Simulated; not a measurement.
# AsBO4Ba2Au2Sb2, r2SCAN: a self-consistent calculation at fixed positions

Program: an electronic-structure code (development build), plane waves with its own PAW datasets. The cell is a stack of two films. It was generated, and needn't be a real material.

## Input

Lengths are in Å, energies in eV and positions fractional. Keys for the starting density, mixing and convergence are left out.

```yaml
crystal:
  lattice:
    - [4.618871, 0.007185, 0.03399]
    - [2.217806, -3.970939, 0.006836]
    - [0.102644, 0.033668, 14.028352]
  atoms:
    - { symbol: As, position: [0.302981, 0.992424, 0.20116] }
    - { symbol: B, position: [0.634032, 0.318143, 0.138686] }
    - { symbol: O, position: [0.651424, 0.481238, 0.05099] }
    - { symbol: O, position: [0.411825, 0.225335, 0.119207] }
    - { symbol: O, position: [0.952124, 0.007973, 0.170037] }
    - { symbol: O, position: [0.588411, 0.588801, 0.206713] }
    - { symbol: Ba, position: [0.260853, 0.310247, 0.70711] }
    - { symbol: Ba, position: [0.235821, 0.32533, 0.359174] }
    - { symbol: Au, position: [0.561137, 0.661279, 0.869409] }
    - { symbol: Au, position: [0.889746, 0.007126, 0.534392] }
    - { symbol: Sb, position: [0.566547, 0.635537, 0.530691] }
    - { symbol: Sb, position: [0.916323, 0.944442, 0.863263] }
kpoints:
  mp_grid: { grid: [5, 5, 2], shift: [0.5, 0.5, 0.0] }
magnetization:
  spin_polarized: false
scf:
  occupations: { method: fermi_dirac, width: 0.0219 }
  lower_state_search: "off"
hamiltonian:
  pseudopotentials: { kind: paw }
  xc: r2scan
basis:
  ecutwfc: 500
```

## Result

- Free energy: -58550.2166 eV per cell, -4879.1847 eV per atom (its zero depends on the PAW datasets)
- Energy extrapolated to zero smearing: -58550.2104 eV per cell
- Valence electrons: 130
- k-points at the start of the run: 26
- Spin: not polarised

Electrons near each atom are the smooth valence density's integral over a sphere (radii in Å: As 1.40, B 1.15, O 0.95, Ba 1.40, Au 1.40, Sb 1.40). The spheres may overlap, only waves up to 11 Å⁻¹ are summed, and the values aren't ionic charges.

| Atom | Electrons |
|---|---|
| As 1 | 16.25 |
| B 2 | 5.46 |
| O 3 | 5.64 |
| O 4 | 5.97 |
| O 5 | 5.94 |
| O 6 | 5.97 |
| Ba 7 | 7.38 |
| Ba 8 | 7.47 |
| Au 9 | 17.91 |
| Au 10 | 18.01 |
| Sb 11 | 13.32 |
| Sb 12 | 13.18 |

Long-wave Fourier components of the smooth valence density, as its integral over the cell times exp(-iG·r), in electrons:

| h k l | d, Å | Re | Im |
|---|---|---|---|
| 0 0 1 | 14.027 | 2.10 | 0.21 |
| 0 0 2 | 7.013 | 2.35 | -5.54 |
| 0 0 3 | 4.676 | -55.2 | 26.3 |
| 1 0 0 | 4.036 | -14.5 | 10.0 |
| 0 1 0 | 3.974 | 12.6 | 9.74 |
| 1 1 0 | 3.950 | 20.1 | -17.2 |
| 1 0 1 | 3.894 | -26.4 | 4.80 |
| 1 0 -1 | 3.863 | 5.18 | -5.85 |
| 0 1 -1 | 3.829 | 10.2 | 8.48 |
| 0 1 1 | 3.819 | -17.2 | -2.97 |
| 1 1 1 | 3.813 | -8.51 | -2.47 |
| 1 1 -1 | 3.793 | 8.18 | -14.1 |
| 1 0 2 | 3.521 | -2.92 | 26.2 |
| 0 0 4 | 3.507 | -9.27 | -5.96 |

This state isn't known to be the ground state.
